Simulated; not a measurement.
# NiIr2, PBE: a self-consistent calculation at fixed positions

Program: an electronic-structure code (development build), plane waves with its own PAW datasets. The cell is a known structure type with other elements put in, then strained and with its atoms displaced. It was generated, and needn't be a real material.

## Input

Lengths are in Å, energies in eV and positions fractional. Keys for the starting density, mixing and convergence are left out.

```yaml
crystal:
  lattice:
    - [3.843742, -0.069161, 0.107653]
    - [-1.981766, 3.406908, 0.08567]
    - [0.092302, 0.138109, 3.216949]
  atoms:
    - { symbol: Ni, position: [0.018907, 0.02294, 0.019021] }
    - { symbol: Ir, position: [0.314735, 0.657172, 0.533885] }
    - { symbol: Ir, position: [0.61505, 0.311075, 0.466352] }
kpoints:
  mp_grid: { grid: [6, 5, 6], shift: [0.5, 0.5, 0.5] }
magnetization:
  spin_polarized: false
scf:
  occupations: { method: fermi_dirac, width: 0.031 }
  lower_state_search: "off"
hamiltonian:
  pseudopotentials: { kind: paw }
  xc: pbe
basis:
  ecutwfc: 420
```

## Result

- Free energy: -29706.7897 eV per cell, -9902.2632 eV per atom (its zero depends on the PAW datasets)
- Energy extrapolated to zero smearing: -29706.7830 eV per cell
- Valence electrons: 52
- k-points at the start of the run: 90
- Spin: not polarised

Electrons near each atom are the smooth valence density's integral over a sphere (radii in Å: Ni 1.38, Ir 1.40). The spheres may overlap, only waves up to 11 Å⁻¹ are summed, and the values aren't ionic charges.

| Atom | Electrons |
|---|---|
| Ni 1 | 17.83 |
| Ir 2 | 16.79 |
| Ir 3 | 16.84 |

Long-wave Fourier components of the smooth valence density, as its integral over the cell times exp(-iG·r), in electrons:

| h k l | d, Å | Re | Im |
|---|---|---|---|
| 1 -1 0 | 3.390 | 4.63 | -0.82 |
| 0 1 0 | 3.361 | 4.02 | -3.09 |
| 1 0 0 | 3.277 | 1.74 | -4.46 |
| 0 0 1 | 3.204 | -6.61 | -1.65 |
| 0 1 1 | 2.425 | 15.8 | -2.76 |
| 1 0 1 | 2.405 | 22.7 | -0.36 |
| 1 -1 1 | 2.339 | 15.3 | -0.69 |
| 1 -1 -1 | 2.319 | 20.5 | 2.79 |
| 0 1 -1 | 2.226 | 20.0 | 0.60 |
| 1 0 -1 | 2.192 | 16.5 | 1.17 |
| 1 -2 0 | 1.969 | 21.2 | 1.98 |
| 2 -1 0 | 1.918 | 19.8 | 2.51 |
| 1 1 0 | 1.903 | 19.4 | 0.60 |
| 1 1 1 | 1.715 | 1.13 | -5.81 |

This state isn't known to be the ground state.
